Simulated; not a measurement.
# NaYSe2, r2SCAN: a self-consistent calculation at fixed positions

Program: an electronic-structure code (development build), plane waves with its own PAW datasets. The cell is a known structure type with other elements put in, at an estimated volume, with no exact symmetry. It was generated, and needn't be a real material.

## Input

Lengths are in Å, energies in eV and positions fractional. Keys for the starting density, mixing and convergence are left out.

```yaml
crystal:
  lattice:
    - [4.11331939, -0.00328233, -0.00195374]
    - [-2.05950251, 3.57262668, 0.00230395]
    - [-2.06083912, 1.19450074, 6.82321815]
  atoms:
    - { symbol: Na, position: [0.99407, 0.962685, 0.020104] }
    - { symbol: "Y", position: [0.54697, 0.440141, 0.506654] }
    - { symbol: Se, position: [0.189507, 0.727436, 0.724991] }
    - { symbol: Se, position: [0.794603, 0.232403, 0.297119] }
kpoints:
  mp_grid: { grid: [5, 5, 3], shift: [0.0, 0.0, 0.5] }
magnetization:
  spin_polarized: false
scf:
  occupations: { method: fermi_dirac }
  lower_state_search: "off"
hamiltonian:
  pseudopotentials: { kind: paw }
  xc: r2scan
basis:
  ecutwfc: 500
```

## Result

- Free energy: -16311.9074 eV per cell, -4077.9768 eV per atom (its zero depends on the PAW datasets)
- Energy extrapolated to zero smearing: -16311.9074 eV per cell
- Valence electrons: 52
- k-points at the start of the run: 38
- Spin: not polarised

Electrons near each atom are the smooth valence density's integral over a sphere (radii in Å: Na 1.40, Y 1.40, Se 1.40). The spheres may overlap, only waves up to 11 Å⁻¹ are summed, and the values aren't ionic charges.

| Atom | Electrons |
|---|---|
| Na 1 | 8.21 |
| Y 2 | 8.97 |
| Se 3 | 15.26 |
| Se 4 | 15.27 |

Long-wave Fourier components of the smooth valence density, as the integral over the cell of the density times exp(-iG·r), in electrons:

| h k l | d, Å | Re | Im |
|---|---|---|---|
| 0 0 1 | 6.822 | -7.58 | -0.18 |
| 0 1 0 | 3.517 | 0.77 | -0.68 |
| 1 -1 -1 | 3.515 | -0.03 | 3.14 |
| 1 0 0 | 3.509 | 9.03 | 2.45 |
| 0 0 2 | 3.411 | -8.40 | 0.71 |
| 0 1 1 | 3.372 | -10.4 | 1.40 |
| 1 -1 0 | 3.367 | -10.9 | -3.38 |
| 1 0 -1 | 3.365 | -10.7 | -3.17 |
| 1 -1 -2 | 2.928 | 32.1 | -1.09 |
| 0 1 -1 | 2.927 | 31.5 | 8.49 |
| 1 0 1 | 2.923 | 29.6 | -2.60 |
| 0 1 2 | 2.692 | 11.2 | -1.57 |
| 1 0 -2 | 2.688 | 4.06 | 3.29 |
| 1 -1 1 | 2.688 | 12.9 | -0.47 |

This state isn't known to be the ground state.
